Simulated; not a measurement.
# P6Zn6Pr2, PBE +U: a self-consistent calculation at fixed positions

Program: an electronic-structure code (development build), plane waves with its own PAW datasets. The cell matches entry 1521672 of the Crystallography Open Database, at 0.971 times its volume per atom.

## Input

Lengths are in Å, energies in eV and positions fractional. Keys for the starting density, mixing and convergence are left out.

```yaml
crystal:
  lattice:
    - [1.999451, 3.46315, 0.0]
    - [-1.999451, 3.46315, 0.0]
    - [0.0, 0.0, 19.748909]
  atoms:
    - { symbol: P, position: [0.3333, 0.3334, 0.587] }
    - { symbol: P, position: [0.6666, 0.6667, 0.087] }
    - { symbol: P, position: [0.3333, 0.3334, 0.913] }
    - { symbol: P, position: [0.6667, 0.6667, 0.413] }
    - { symbol: Zn, position: [0.3333, 0.3334, 0.1312] }
    - { symbol: Zn, position: [0.6666, 0.6667, 0.6312] }
    - { symbol: Zn, position: [0.3333, 0.3334, 0.3688] }
    - { symbol: Zn, position: [0.6667, 0.6667, 0.8688] }
    - { symbol: Zn, position: [0.3333, 0.3334, 0.75] }
    - { symbol: Zn, position: [0.6666, 0.6667, 0.25] }
    - { symbol: P, position: [0.3333, 0.3334, 0.25] }
    - { symbol: P, position: [0.6666, 0.6667, 0.75] }
    - { symbol: Pr, position: [0.0, 0.0, 0.0] }
    - { symbol: Pr, position: [0.0, 0.0, 0.5] }
kpoints:
  mp_grid: { grid: [5, 5, 1], shift: [0.0, 0.0, 0.0] }
magnetization:
  spin_polarized: false
scf:
  occupations: { method: fermi_dirac }
hamiltonian:
  pseudopotentials: { kind: paw }
  xc: pbe
  hubbard:
    projectors: all-electron-ortho-atomic
    sites: [{ species: Pr, l: f, u_eff: 6.68 }]
basis:
  ecutwfc: 420
```

## Result

- Free energy: -38321.4133 eV per cell, -2737.2438 eV per atom (its zero depends on the PAW datasets)
- Energy extrapolated to zero smearing: -38321.3995 eV per cell
- Valence electrons: 128
- k-points at the start of the run: 13
- Spin: not polarised

Electrons near each atom are the smooth valence density's integral over a sphere (radii in Å: P 1.39, Zn 1.40, Pr 1.40). The spheres may overlap, only waves up to 11 Å⁻¹ are summed, and the values aren't ionic charges.

| Atom | Electrons |
|---|---|
| P 1 | 4.69 |
| P 2 | 4.69 |
| P 3 | 4.69 |
| P 4 | 4.69 |
| Zn 5 | 11.36 |
| Zn 6 | 11.36 |
| Zn 7 | 11.36 |
| Zn 8 | 11.36 |
| Zn 9 | 11.45 |
| Zn 10 | 11.45 |
| P 11 | 4.79 |
| P 12 | 4.79 |
| Pr 13 | 10.42 |
| Pr 14 | 10.42 |

Eigenvalues of the Hubbard occupation matrices (for one spin):

- Pr 13 4f: 0.00 0.01 0.01 0.01 0.01 0.02 1.00
- Pr 14 4f: 0.00 0.01 0.01 0.01 0.01 0.02 1.00

Long-wave Fourier components of the smooth valence density, as its integral over the cell times exp(-iG·r), in electrons:

| h k l | d, Å | Re | Im |
|---|---|---|---|
| 0 0 2 | 9.874 | -3.73 | 0.00 |
| 0 0 4 | 4.937 | -2.73 | 0.00 |
| 0 1 0 | 3.463 | -21.0 | 0.01 |
| 1 0 0 | 3.463 | -21.0 | -0.01 |
| 1 1 0 | 3.463 | -21.0 | 0.00 |
| 0 1 1 | 3.411 | -7.11 | 0.00 |
| 0 1 -1 | 3.411 | 7.11 | 0.00 |
| 1 0 1 | 3.411 | -7.11 | 0.00 |
| 1 0 -1 | 3.411 | 7.12 | 0.00 |
| 1 1 1 | 3.411 | 7.10 | 0.00 |
| 1 1 -1 | 3.411 | -7.11 | 0.00 |
| 0 0 6 | 3.292 | -10.0 | 0.00 |
| 0 1 2 | 3.268 | 22.7 | 0.00 |
| 0 1 -2 | 3.268 | 22.7 | 0.00 |

This state isn't known to be the ground state.
